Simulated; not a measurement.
# Nb2H4, PBE: a self-consistent calculation at fixed positions

Program: an electronic-structure code (development build), plane waves with its own PAW datasets. The cell is a slab in vacuum. It was generated, and needn't be a real material.

## Input

Lengths are in Å, energies in eV and positions fractional. Keys for the starting density, mixing and convergence are left out.

```yaml
crystal:
  lattice:
    - [3.175091, 0.0, 0.0]
    - [-0.040928, 3.068868, 0.0]
    - [0.0, 0.0, 14.531855]
  atoms:
    - { symbol: Nb, position: [0.606097, 0.609587, 0.115472] }
    - { symbol: Nb, position: [0.087563, 0.151507, 0.260702] }
    - { symbol: H, position: [0.574148, 0.146769, 0.036786] }
    - { symbol: H, position: [0.058486, 0.598529, 0.19524] }
    - { symbol: H, position: [0.123542, 0.596889, 0.037501] }
    - { symbol: H, position: [0.585189, 0.1312, 0.182159] }
kpoints:
  mp_grid: { grid: [6, 6, 1], shift: [0.5, 0.5, 0.0] }
magnetization:
  spin_polarized: false
scf:
  occupations: { method: fermi_dirac }
  lower_state_search: "off"
hamiltonian:
  pseudopotentials: { kind: paw }
  xc: pbe
basis:
  ecutwfc: 420
```

## Result

- Free energy: -9166.0822 eV per cell, -1527.6804 eV per atom (its zero depends on the PAW datasets)
- Energy extrapolated to zero smearing: -9166.0206 eV per cell
- Valence electrons: 30
- k-points at the start of the run: 18
- Spin: not polarised

Electrons near each atom are the smooth valence density's integral over a sphere (radii in Å: Nb 1.40, H 0.66). The spheres may overlap, only waves up to 11 Å⁻¹ are summed, and the values aren't ionic charges.

| Atom | Electrons |
|---|---|
| Nb 1 | 11.62 |
| Nb 2 | 11.46 |
| H 3 | 0.69 |
| H 4 | 0.85 |
| H 5 | 0.67 |
| H 6 | 0.82 |

Long-wave Fourier components of the smooth valence density, as its integral over the cell times exp(-iG·r), in electrons:

| h k l | d, Å | Re | Im |
|---|---|---|---|
| 0 0 1 | 14.532 | 11.2 | -23.1 |
| 0 0 2 | 7.266 | -9.62 | -12.0 |
| 0 0 3 | 4.844 | -3.99 | 1.21 |
| 0 0 4 | 3.633 | 1.02 | -3.69 |
| 1 0 0 | 3.175 | 0.39 | 0.63 |
| 1 0 1 | 3.102 | -5.24 | 0.98 |
| 1 0 -1 | 3.102 | -3.85 | 5.60 |
| 0 1 0 | 3.069 | -1.63 | -1.51 |
| 0 1 1 | 3.003 | -6.93 | 2.96 |
| 0 1 -1 | 3.003 | -1.48 | 3.41 |
| 1 0 2 | 2.909 | -1.89 | 9.41 |
| 1 0 -2 | 2.909 | -10.7 | -2.17 |
| 0 0 5 | 2.906 | -6.15 | -4.06 |
| 0 1 2 | 2.827 | 0.20 | 10.7 |

This state isn't known to be the ground state.
